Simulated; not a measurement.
# Br3PrLi6, r2SCAN: a self-consistent calculation at fixed positions

Program: an electronic-structure code (development build), plane waves with its own PAW datasets. The cell is disordered. It was generated, and needn't be a real material.

## Input

Lengths are in Å, energies in eV and positions fractional. Keys for the starting density, mixing and convergence are left out.

```yaml
crystal:
  lattice:
    - [6.006207, -0.507619, 0.700916]
    - [0.336739, 5.41123, 0.037475]
    - [-1.212126, 0.721052, 6.073586]
  atoms:
    - { symbol: Br, position: [0.380249, 0.415066, 0.307794] }
    - { symbol: Br, position: [0.727484, 0.178528, 0.431902] }
    - { symbol: Br, position: [0.061882, 0.405641, 0.569327] }
    - { symbol: Pr, position: [0.802625, 0.725822, 0.198188] }
    - { symbol: Li, position: [0.259352, 0.815364, 0.445665] }
    - { symbol: Li, position: [0.208801, 0.085588, 0.064928] }
    - { symbol: Li, position: [0.950437, 0.926205, 0.742156] }
    - { symbol: Li, position: [0.623519, 0.24875, 0.026453] }
    - { symbol: Li, position: [0.409724, 0.149434, 0.680984] }
    - { symbol: Li, position: [0.208251, 0.56861, 0.928708] }
kpoints:
  mp_grid: { grid: [3, 4, 3], shift: [0.0, 0.0, 0.5] }
magnetization:
  spin_polarized: false
scf:
  occupations: { method: fermi_dirac }
  lower_state_search: standard
hamiltonian:
  pseudopotentials: { kind: paw }
  xc: r2scan
basis:
  ecutwfc: 500
```

## Result

- Free energy: -16556.7212 eV per cell, -1655.6721 eV per atom (its zero depends on the PAW datasets)
- Energy extrapolated to zero smearing: -16556.4832 eV per cell
- Valence electrons: 52
- k-points at the start of the run: 19
- Spin: not polarised

Electrons near each atom are the smooth valence density's integral over a sphere (radii in Å: Br 1.40, Pr 1.40, Li 1.40). The spheres may overlap, only waves up to 11 Å⁻¹ are summed, and the values aren't ionic charges.

| Atom | Electrons |
|---|---|
| Br 1 | 6.36 |
| Br 2 | 6.39 |
| Br 3 | 6.35 |
| Pr 4 | 10.43 |
| Li 5 | 2.68 |
| Li 6 | 2.68 |
| Li 7 | 2.66 |
| Li 8 | 2.75 |
| Li 9 | 2.74 |
| Li 10 | 2.67 |

Long-wave Fourier components of the smooth valence density, as its integral over the cell times exp(-iG·r), in electrons:

| h k l | d, Å | Re | Im |
|---|---|---|---|
| 0 0 1 | 6.173 | -5.28 | -11.2 |
| 1 0 0 | 6.043 | 3.32 | 2.98 |
| 0 1 0 | 5.388 | -3.49 | -2.20 |
| 1 0 -1 | 4.522 | -8.28 | -2.11 |
| 0 1 1 | 4.297 | 6.25 | 9.53 |
| 1 0 1 | 4.141 | 5.89 | 4.36 |
| 1 -1 0 | 4.045 | 3.17 | -2.41 |
| 1 1 0 | 3.999 | -4.16 | 9.86 |
| 0 1 -1 | 3.857 | -3.48 | 1.92 |
| 1 -1 -1 | 3.625 | 9.09 | 2.13 |
| 1 1 1 | 3.392 | 0.21 | 1.56 |
| 1 1 -1 | 3.322 | -3.31 | -1.83 |
| 1 -1 1 | 3.185 | 2.98 | -10.4 |
| 0 0 2 | 3.087 | -0.50 | -2.32 |

This state isn't known to be the ground state.
